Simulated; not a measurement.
# Ba2Ag4Se4, a composed functional: a self-consistent calculation at fixed positions

Program: an electronic-structure code (development build), plane waves with its own PAW datasets. The cell is disordered. It was generated, and needn't be a real material.

## Input

Lengths are in Å, energies in eV and positions fractional. Keys for the starting density, mixing and convergence are left out.

```yaml
crystal:
  lattice:
    - [6.78474, -0.698446, -0.644281]
    - [-0.024852, 6.54955, -1.106321]
    - [-0.494258, 0.085052, 6.590831]
  atoms:
    - { symbol: Ba, position: [0.186939, 0.212079, 0.055003] }
    - { symbol: Ba, position: [0.63229, 0.15276, 0.496002] }
    - { symbol: Ag, position: [0.094504, 0.991839, 0.475301] }
    - { symbol: Ag, position: [0.69205, 0.020306, 0.98618] }
    - { symbol: Ag, position: [0.363452, 0.674264, 0.370112] }
    - { symbol: Ag, position: [0.983606, 0.709812, 0.059494] }
    - { symbol: Se, position: [0.270191, 0.400793, 0.641087] }
    - { symbol: Se, position: [0.662491, 0.636594, 0.712984] }
    - { symbol: Se, position: [0.663419, 0.458484, 0.15219] }
    - { symbol: Se, position: [0.315793, 0.804693, 0.785946] }
kpoints:
  mp_grid: { grid: [3, 3, 3], shift: [0.5, 0.5, 0.0] }
magnetization:
  spin_polarized: false
scf:
  occupations: { method: fermi_dirac, width: 0.1097 }
  lower_state_search: "off"
hamiltonian:
  pseudopotentials: { kind: paw }
  xc:
    exchange: { pbe: { weight: 1.0, kappa: 0.91, mu: 0.2601 } }
    correlation: lyp
basis:
  ecutwfc: 420
```

## Result

- Free energy: -64426.2296 eV per cell, -6442.6230 eV per atom (its zero depends on the PAW datasets)
- Energy extrapolated to zero smearing: -64426.1119 eV per cell
- Valence electrons: 160
- k-points at the start of the run: 14
- Spin: not polarised

Electrons near each atom are the smooth valence density's integral over a sphere (radii in Å: Ba 1.40, Ag 1.40, Se 1.40). The spheres may overlap, only waves up to 11 Å⁻¹ are summed, and the values aren't ionic charges.

| Atom | Electrons |
|---|---|
| Ba 1 | 7.34 |
| Ba 2 | 7.34 |
| Ag 3 | 17.97 |
| Ag 4 | 17.96 |
| Ag 5 | 17.96 |
| Ag 6 | 17.93 |
| Se 7 | 14.95 |
| Se 8 | 14.88 |
| Se 9 | 14.87 |
| Se 10 | 14.92 |

Long-wave Fourier components of the smooth valence density, as its integral over the cell times exp(-iG·r), in electrons:

| h k l | d, Å | Re | Im |
|---|---|---|---|
| 1 0 0 | 6.705 | -11.1 | -9.17 |
| 0 1 0 | 6.519 | -2.47 | 29.7 |
| 0 0 1 | 6.418 | 3.01 | 4.94 |
| 1 0 -1 | 5.137 | -0.95 | 43.3 |
| 0 1 -1 | 5.024 | 6.71 | 1.61 |
| 1 -1 0 | 4.975 | 9.96 | -0.93 |
| 1 1 0 | 4.421 | 24.9 | 1.02 |
| 1 0 1 | 4.259 | 14.1 | 23.8 |
| 0 1 1 | 4.226 | -2.82 | 7.69 |
| 1 1 -1 | 4.130 | -27.6 | 35.4 |
| 1 -1 -1 | 3.946 | -2.85 | -16.6 |
| 1 -1 1 | 3.919 | -29.7 | -7.45 |
| 2 0 0 | 3.353 | -26.9 | -21.8 |
| 1 1 1 | 3.293 | -17.2 | 2.10 |

This state isn't known to be the ground state.
